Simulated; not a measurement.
# GaP, a composed functional: a self-consistent calculation at fixed positions

Program: an electronic-structure code (development build), plane waves with its own PAW datasets. The cell is a known structure type with other elements put in, at an estimated volume. It was generated, and needn't be a real material.

## Input

Lengths are in Å, energies in eV and positions fractional. Keys for the starting density, mixing and convergence are left out.

```yaml
crystal:
  lattice:
    - [0.0, 2.461084, 2.461084]
    - [2.461084, 0.0, 2.461084]
    - [2.461084, 2.461084, 0.0]
  atoms:
    - { symbol: Ga, position: [0.0, 0.0, 0.0] }
    - { symbol: P, position: [0.5, 0.5, 0.5] }
kpoints:
  mp_grid: { grid: [4, 4, 4], shift: [0, 0, 0] }
magnetization:
  spin_polarized: false
scf:
  occupations: { method: fermi_dirac, width: 0.0574 }
hamiltonian:
  pseudopotentials: { kind: paw }
  xc: { exchange: pbe, correlation: pbe, exx: { coeff: 0.13 } }
basis:
  ecutwfc: 420
```

## Result

The hybrid ran on the mesh above. Its free energy and density were then corrected to a 6×6×6 mesh, by adding the change that a PBE run showed between the two meshes.

- Free energy: -4539.1101 eV per cell, -2269.5550 eV per atom (its zero depends on the PAW datasets)
- Valence electrons: 18
- k-points at the start of the run: 8
- Spin: not polarised

Electrons near each atom are the smooth valence density's integral over a sphere (radii in Å: Ga 1.40, P 1.39). The spheres may overlap, only waves up to 11 Å⁻¹ are summed, and the values aren't ionic charges.

| Atom | Electrons |
|---|---|
| Ga 1 | 12.23 |
| P 2 | 4.92 |

Long-wave Fourier components of the smooth valence density, as its integral over the cell times exp(-iG·r), in electrons:

| h k l | d, Å | Re | Im |
|---|---|---|---|
| 0 0 1 | 2.842 | 7.17 | 0.00 |
| 0 1 0 | 2.842 | 7.17 | 0.00 |
| 1 0 0 | 2.842 | 7.17 | 0.00 |
| 1 1 1 | 2.842 | 7.17 | 0.00 |
| 0 1 1 | 2.461 | 9.07 | 0.00 |
| 1 0 1 | 2.461 | 9.07 | 0.00 |
| 1 1 0 | 2.461 | 9.07 | 0.00 |
| 0 1 -1 | 1.740 | 6.16 | 0.00 |
| 1 0 -1 | 1.740 | 6.16 | 0.00 |
| 1 1 2 | 1.740 | 6.16 | 0.00 |
| 1 -1 0 | 1.740 | 6.16 | 0.00 |
| 1 2 1 | 1.740 | 6.16 | 0.00 |
| 2 1 1 | 1.740 | 6.16 | 0.00 |
| 0 1 2 | 1.484 | 5.55 | 0.00 |

This state isn't known to be the ground state.
